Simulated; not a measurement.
# YbGe2GaAl, r2SCAN0: a self-consistent calculation at fixed positions

Program: an electronic-structure code (development build), plane waves with its own PAW datasets. The cell is a crystal's, with a point defect. It was generated, and needn't be a real material.

## Input

Lengths are in Å, energies in eV and positions fractional. Keys for the starting density, mixing and convergence are left out.

```yaml
crystal:
  lattice:
    - [2.032786, 3.584956, -0.0226]
    - [-2.055691, 3.59818, -0.005493]
    - [-0.028937, -0.027436, 7.011387]
  atoms:
    - { symbol: Yb, position: [0.984959, 0.998115, 0.994058] }
    - { symbol: Ge, position: [0.323653, 0.340366, 0.247632] }
    - { symbol: Ge, position: [0.597484, 0.70824, 0.716864] }
    - { symbol: Ga, position: [0.386412, 0.271695, 0.594953] }
    - { symbol: Al, position: [0.646786, 0.625817, 0.348673] }
kpoints:
  mp_grid: { grid: [3, 3, 2], shift: [0, 0, 0] }
magnetization:
  spin_polarized: false
scf:
  occupations: { method: fermi_dirac }
hamiltonian:
  pseudopotentials: { kind: paw }
  xc: r2scan0
basis:
  ecutwfc: 500
```

## Result

The hybrid ran on the mesh above. Its free energy and density were then corrected to a 5×5×3 mesh, by adding the change that an r2SCAN run showed between the two meshes.

- Free energy: -26734.8085 eV per cell, -5346.9617 eV per atom (its zero depends on the PAW datasets)
- Valence electrons: 68
- k-points at the start of the run: 10
- Spin: not polarised

Electrons near each atom are the smooth valence density's integral over a sphere (radii in Å: Yb 1.40, Ge 1.40, Ga 1.40, Al 1.40). The spheres may overlap, only waves up to 11 Å⁻¹ are summed, and the values aren't ionic charges.

| Atom | Electrons |
|---|---|
| Yb 1 | 22.12 |
| Ge 2 | 13.40 |
| Ge 3 | 13.29 |
| Ga 4 | 12.28 |
| Al 5 | 2.22 |

Long-wave Fourier components of the smooth valence density, as its integral over the cell times exp(-iG·r), in electrons:

| h k l | d, Å | Re | Im |
|---|---|---|---|
| 0 0 1 | 7.011 | 8.34 | 5.47 |
| 1 1 0 | 3.591 | 3.27 | 8.49 |
| 0 1 0 | 3.563 | 7.56 | -7.61 |
| 1 0 0 | 3.543 | -3.50 | -7.51 |
| 0 0 2 | 3.506 | 0.92 | -11.6 |
| 1 1 -1 | 3.207 | 8.95 | -1.88 |
| 1 1 1 | 3.186 | 34.9 | -2.65 |
| 0 1 1 | 3.181 | 6.35 | 8.61 |
| 1 0 -1 | 3.177 | 35.6 | 11.7 |
| 0 1 -1 | 3.172 | 31.3 | 2.35 |
| 1 0 1 | 3.148 | 13.7 | -1.49 |
| 1 1 -2 | 2.518 | 16.9 | -2.45 |
| 1 0 -2 | 2.506 | 26.1 | -7.11 |
| 0 1 2 | 2.503 | 16.6 | -0.13 |

This state isn't known to be the ground state.
